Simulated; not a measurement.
# Si6Zr3Cu4Be, PBE: a self-consistent calculation at fixed positions

Program: an electronic-structure code (development build), plane waves with its own PAW datasets. The cell is a crystal's, with a point defect. It was generated, and needn't be a real material.

## Input

Lengths are in Å, energies in eV and positions fractional. Keys for the starting density, mixing and convergence are left out.

```yaml
crystal:
  lattice:
    - [-0.073542, 3.910456, 0.032835]
    - [3.805629, -0.073542, 0.067042]
    - [1.612948, 1.794502, -14.329001]
  atoms:
    - { symbol: Si, position: [0.841108, 0.841558, 0.293038] }
    - { symbol: Si, position: [0.150385, 0.144874, 0.704787] }
    - { symbol: Zr, position: [0.001692, 0.989512, 0.001907] }
    - { symbol: Si, position: [0.751223, 0.236767, 0.505533] }
    - { symbol: Si, position: [0.238497, 0.751089, 0.502515] }
    - { symbol: Si, position: [0.460165, 0.453738, 0.082453] }
    - { symbol: Si, position: [0.528675, 0.538749, 0.922158] }
    - { symbol: Cu, position: [0.595059, 0.096423, 0.821027] }
    - { symbol: Cu, position: [0.077372, 0.586622, 0.822017] }
    - { symbol: Cu, position: [0.40408, 0.906292, 0.180174] }
    - { symbol: Cu, position: [0.884703, 0.405052, 0.183602] }
    - { symbol: Zr, position: [0.325417, 0.324816, 0.342594] }
    - { symbol: Zr, position: [0.68978, 0.67736, 0.659313] }
    - { symbol: Be, position: [0.706189, 0.633951, 0.443034] }
kpoints:
  mp_grid: { grid: [5, 5, 2], shift: [0.0, 0.5, 0.0] }
magnetization:
  spin_polarized: false
scf:
  occupations: { method: gaussian, width: 0.013 }
  lower_state_search: "off"
hamiltonian:
  pseudopotentials: { kind: paw }
  xc: pbe
basis:
  ecutwfc: 420
```

## Result

- Free energy: -42963.4036 eV per cell, -3068.8145 eV per atom (its zero depends on the PAW datasets)
- Energy extrapolated to zero smearing: -42963.4033 eV per cell
- Valence electrons: 138
- k-points at the start of the run: 26
- Spin: not polarised

Electrons near each atom are the smooth valence density's integral over a sphere (radii in Å: Si 1.40, Zr 1.40, Cu 1.40, Be 1.31). The spheres may overlap, only waves up to 11 Å⁻¹ are summed, and the values aren't ionic charges.

| Atom | Electrons |
|---|---|
| Si 1 | 3.61 |
| Si 2 | 3.46 |
| Zr 3 | 9.91 |
| Si 4 | 3.68 |
| Si 5 | 3.50 |
| Si 6 | 3.69 |
| Si 7 | 3.67 |
| Cu 8 | 18.78 |
| Cu 9 | 18.76 |
| Cu 10 | 18.83 |
| Cu 11 | 18.83 |
| Zr 12 | 10.07 |
| Zr 13 | 10.05 |
| Be 14 | 2.96 |

Long-wave Fourier components of the smooth valence density, as its integral over the cell times exp(-iG·r), in electrons:

| h k l | d, Å | Re | Im |
|---|---|---|---|
| 0 0 1 | 14.370 | 26.0 | -0.98 |
| 0 0 2 | 7.185 | -38.5 | 1.43 |
| 0 0 3 | 4.790 | -40.9 | 0.75 |
| 1 0 0 | 3.882 | -0.69 | 4.25 |
| 1 0 1 | 3.863 | -1.50 | 2.29 |
| 0 1 0 | 3.787 | -1.70 | 0.36 |
| 0 1 1 | 3.752 | 0.02 | -0.38 |
| 1 0 -1 | 3.641 | 15.1 | -2.51 |
| 1 0 2 | 3.596 | 15.0 | -1.03 |
| 0 0 4 | 3.593 | -10.5 | 1.10 |
| 0 1 -1 | 3.578 | 15.3 | -0.35 |
| 0 1 2 | 3.491 | 16.0 | -0.10 |
| 1 0 -2 | 3.259 | -2.67 | -3.10 |
| 0 1 -2 | 3.224 | -2.84 | 3.09 |

This state isn't known to be the ground state.
